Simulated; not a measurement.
# Ba2Ti2O6, r2SCAN: a self-consistent calculation at fixed positions

Program: an electronic-structure code (development build), plane waves with its own PAW datasets. The cell matches entry 9016152 of the Crystallography Open Database, at 1.047 times its volume per atom.

## Input

Lengths are in Å, energies in eV and positions fractional. Keys for the starting density, mixing and convergence are left out.

```yaml
crystal:
  lattice:
    - [4.07730177, 0.01153458, 4.06570627]
    - [0.01156504, 4.06571642, 0.0]
    - [4.05417168, -0.01153458, -4.06570627]
  atoms:
    - { symbol: Ba, position: [0.0, 0.0, 0.0] }
    - { symbol: Ba, position: [0.5, 0.0, 0.5] }
    - { symbol: Ti, position: [0.4845, 0.4845, 0.0] }
    - { symbol: Ti, position: [0.9845, 0.4845, 0.5] }
    - { symbol: O, position: [0.26305, 0.5086, 0.24555] }
    - { symbol: O, position: [0.76305, 0.5086, 0.74555] }
    - { symbol: O, position: [0.26305, 0.5086, 0.75445] }
    - { symbol: O, position: [0.76305, 0.5086, 0.25445] }
    - { symbol: O, position: [0.0086, 0.0175, 0.5] }
    - { symbol: O, position: [0.5086, 0.0175, 0.0] }
kpoints:
  mp_grid: { grid: [3, 5, 3], shift: [0.5, 0.5, 0.0] }
magnetization:
  spin_polarized: false
scf:
  occupations: { method: fermi_dirac }
hamiltonian:
  pseudopotentials: { kind: paw }
  xc: r2scan
basis:
  ecutwfc: 500
```

## Result

- Free energy: -20367.5863 eV per cell, -2036.7586 eV per atom (its zero depends on the PAW datasets)
- Energy extrapolated to zero smearing: -20367.5863 eV per cell
- Valence electrons: 80
- k-points at the start of the run: 16
- Spin: not polarised

Electrons near each atom are the smooth valence density's integral over a sphere (radii in Å: Ba 1.40, Ti 1.40, O 0.95). The spheres may overlap, only waves up to 11 Å⁻¹ are summed, and the values aren't ionic charges.

| Atom | Electrons |
|---|---|
| Ba 1 | 7.40 |
| Ba 2 | 7.40 |
| Ti 3 | 11.64 |
| Ti 4 | 11.64 |
| O 5 | 5.72 |
| O 6 | 5.72 |
| O 7 | 5.72 |
| O 8 | 5.72 |
| O 9 | 5.72 |
| O 10 | 5.72 |

Long-wave Fourier components of the smooth valence density, as its integral over the cell times exp(-iG·r), in electrons:

| h k l | d, Å | Re | Im |
|---|---|---|---|
| 1 0 1 | 4.066 | -17.0 | -1.75 |
| 1 0 -1 | 4.066 | -17.0 | -1.75 |
| 0 1 0 | 4.066 | -17.0 | -1.75 |
| 2 0 0 | 2.879 | 11.2 | 4.72 |
| 1 1 1 | 2.879 | 11.2 | 4.72 |
| 1 1 -1 | 2.879 | 11.2 | 4.72 |
| 0 0 2 | 2.871 | 11.2 | 0.00 |
| 1 -1 1 | 2.871 | 11.2 | 0.00 |
| 1 -1 -1 | 2.871 | 11.2 | 0.00 |
| 2 1 0 | 2.354 | 14.6 | -8.29 |
| 0 1 2 | 2.345 | 14.5 | -2.77 |
| 0 1 -2 | 2.345 | 14.5 | -2.77 |
| 2 -1 0 | 2.345 | 14.5 | -2.77 |
| 2 0 2 | 2.033 | 30.0 | -0.88 |

This state isn't known to be the ground state.
